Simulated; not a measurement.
# Mn4Ga4, a composed functional +U: a self-consistent calculation at fixed positions

Program: an electronic-structure code (development build), plane waves with its own PAW datasets. The cell is a known structure type with other elements put in, at an estimated volume. It was generated, and needn't be a real material.

## Input

Lengths are in Å, energies in eV and positions fractional. Keys for the starting density, mixing and convergence are left out.

```yaml
crystal:
  lattice:
    - [4.845018, 0.0, 0.0]
    - [0.0, 4.845018, 0.0]
    - [0.0, 0.0, 4.845018]
  atoms:
    - { symbol: Mn, position: [0.14, 0.14, 0.14] }
    - { symbol: Mn, position: [0.36, 0.86, 0.64] }
    - { symbol: Mn, position: [0.64, 0.36, 0.86] }
    - { symbol: Mn, position: [0.86, 0.64, 0.36] }
    - { symbol: Ga, position: [0.84, 0.84, 0.84] }
    - { symbol: Ga, position: [0.66, 0.16, 0.34] }
    - { symbol: Ga, position: [0.34, 0.66, 0.16] }
    - { symbol: Ga, position: [0.16, 0.34, 0.66] }
kpoints:
  mp_grid: { grid: [4, 4, 4], shift: [0.5, 0.5, 0.5] }
magnetization:
  spin_polarized: false
scf:
  occupations: { method: fermi_dirac }
  lower_state_search: "off"
hamiltonian:
  pseudopotentials: { kind: paw }
  xc: { exchange: r2scan, correlation: pbe }
  hubbard:
    projectors: all-electron-ortho-atomic
    sites: [{ species: Ga, l: d, u_eff: 8.49 }]
basis:
  ecutwfc: 500
```

## Result

- Free energy: -30768.4924 eV per cell, -3846.0616 eV per atom (its zero depends on the PAW datasets)
- Energy extrapolated to zero smearing: -30768.2648 eV per cell
- Valence electrons: 112
- k-points at the start of the run: 4
- Spin: not polarised

Electrons near each atom are the smooth valence density's integral over a sphere (radii in Å: Mn 1.40, Ga 1.40). The spheres may overlap, only waves up to 11 Å⁻¹ are summed, and the values aren't ionic charges.

| Atom | Electrons |
|---|---|
| Mn 1 | 14.54 |
| Mn 2 | 14.54 |
| Mn 3 | 14.54 |
| Mn 4 | 14.54 |
| Ga 5 | 12.24 |
| Ga 6 | 12.24 |
| Ga 7 | 12.24 |
| Ga 8 | 12.24 |

Eigenvalues of the Hubbard occupation matrices (for one spin):

- Ga 5 3d: 1.00 1.00 1.00 1.00 1.00
- Ga 6 3d: 1.00 1.00 1.00 1.00 1.00
- Ga 7 3d: 1.00 1.00 1.00 1.00 1.00
- Ga 8 3d: 1.00 1.00 1.00 1.00 1.00

Long-wave Fourier components of the smooth valence density, as the integral over the cell of the density times exp(-iG·r), in electrons:

| h k l | d, Å | Re | Im |
|---|---|---|---|
| 0 1 1 | 3.426 | 0.00 | -4.47 |
| 0 1 -1 | 3.426 | 0.00 | -4.47 |
| 1 0 1 | 3.426 | 0.00 | -4.47 |
| 1 0 -1 | 3.426 | 0.00 | 4.47 |
| 1 1 0 | 3.426 | 0.00 | -4.47 |
| 1 -1 0 | 3.426 | 0.00 | -4.47 |
| 1 1 1 | 2.797 | 15.7 | -2.91 |
| 1 1 -1 | 2.797 | 15.7 | 2.91 |
| 1 -1 1 | 2.797 | 15.7 | 2.91 |
| 1 -1 -1 | 2.797 | 15.7 | -2.91 |
| 0 0 2 | 2.422 | -20.2 | 0.00 |
| 0 2 0 | 2.422 | -20.2 | 0.00 |
| 2 0 0 | 2.422 | -20.2 | 0.00 |
| 0 1 2 | 2.167 | 0.00 | -5.82 |

This state isn't known to be the ground state. Spin polarisation was switched off, and a magnetic state may lie much lower.
